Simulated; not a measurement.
# Be2Li2Sn2, a composed functional: a self-consistent calculation at fixed positions

Program: an electronic-structure code (development build), plane waves with its own PAW datasets. The cell is a known structure type with other elements put in, then strained and with its atoms displaced. It was generated, and needn't be a real material.

## Input

Lengths are in Å, energies in eV and positions fractional. Keys for the starting density, mixing and convergence are left out.

```yaml
crystal:
  lattice:
    - [4.155735, -0.055981, 0.01324]
    - [-2.126349, 3.688091, 0.01261]
    - [0.021479, 0.036024, 6.998186]
  atoms:
    - { symbol: Be, position: [0.258403, 0.596745, 0.012746] }
    - { symbol: Be, position: [0.661853, 0.360931, 0.471959] }
    - { symbol: Li, position: [0.9809, 0.006819, 0.158455] }
    - { symbol: Li, position: [0.023033, 0.04932, 0.651054] }
    - { symbol: Sn, position: [0.381234, 0.644735, 0.374352] }
    - { symbol: Sn, position: [0.688926, 0.27392, 0.898976] }
kpoints:
  mp_grid: { grid: [5, 5, 3], shift: [0.5, 0.0, 0.0] }
magnetization:
  spin_polarized: false
scf:
  occupations: { method: cold, width: 0.2747 }
  lower_state_search: "off"
hamiltonian:
  pseudopotentials: { kind: paw }
  xc: { exchange: r2scan, correlation: pbe }
basis:
  ecutwfc: 500
```

## Result

- Free energy: -12672.3937 eV per cell, -2112.0656 eV per atom (its zero depends on the PAW datasets)
- Energy extrapolated to zero smearing: -12672.3887 eV per cell
- Valence electrons: 38
- k-points at the start of the run: 38
- Spin: not polarised

Electrons near each atom are the smooth valence density's integral over a sphere (radii in Å: Be 1.31, Li 1.40, Sn 1.40). The spheres may overlap, only waves up to 11 Å⁻¹ are summed, and the values aren't ionic charges.

| Atom | Electrons |
|---|---|
| Be 1 | 1.92 |
| Be 2 | 1.81 |
| Li 3 | 2.80 |
| Li 4 | 2.64 |
| Sn 5 | 12.44 |
| Sn 6 | 12.35 |

Long-wave Fourier components of the smooth valence density, as its integral over the cell times exp(-iG·r), in electrons:

| h k l | d, Å | Re | Im |
|---|---|---|---|
| 0 0 1 | 6.998 | 1.19 | -1.95 |
| 0 1 0 | 3.659 | -4.61 | -2.78 |
| 1 -1 0 | 3.655 | -5.71 | 5.28 |
| 1 0 0 | 3.572 | -6.86 | 2.09 |
| 0 0 2 | 3.499 | 2.81 | 14.5 |
| 0 1 1 | 3.257 | 13.0 | -7.56 |
| 1 -1 1 | 3.240 | 2.93 | -12.4 |
| 1 -1 -1 | 3.239 | -14.5 | -4.51 |
| 0 1 -1 | 3.228 | -7.74 | -13.6 |
| 1 0 1 | 3.195 | -6.21 | 12.2 |
| 1 0 -1 | 3.168 | 10.5 | 7.02 |
| 0 1 2 | 2.542 | -1.28 | -10.3 |
| 1 -1 2 | 2.528 | -5.92 | -10.6 |
| 1 -1 -2 | 2.527 | -0.34 | 7.99 |

This state isn't known to be the ground state.
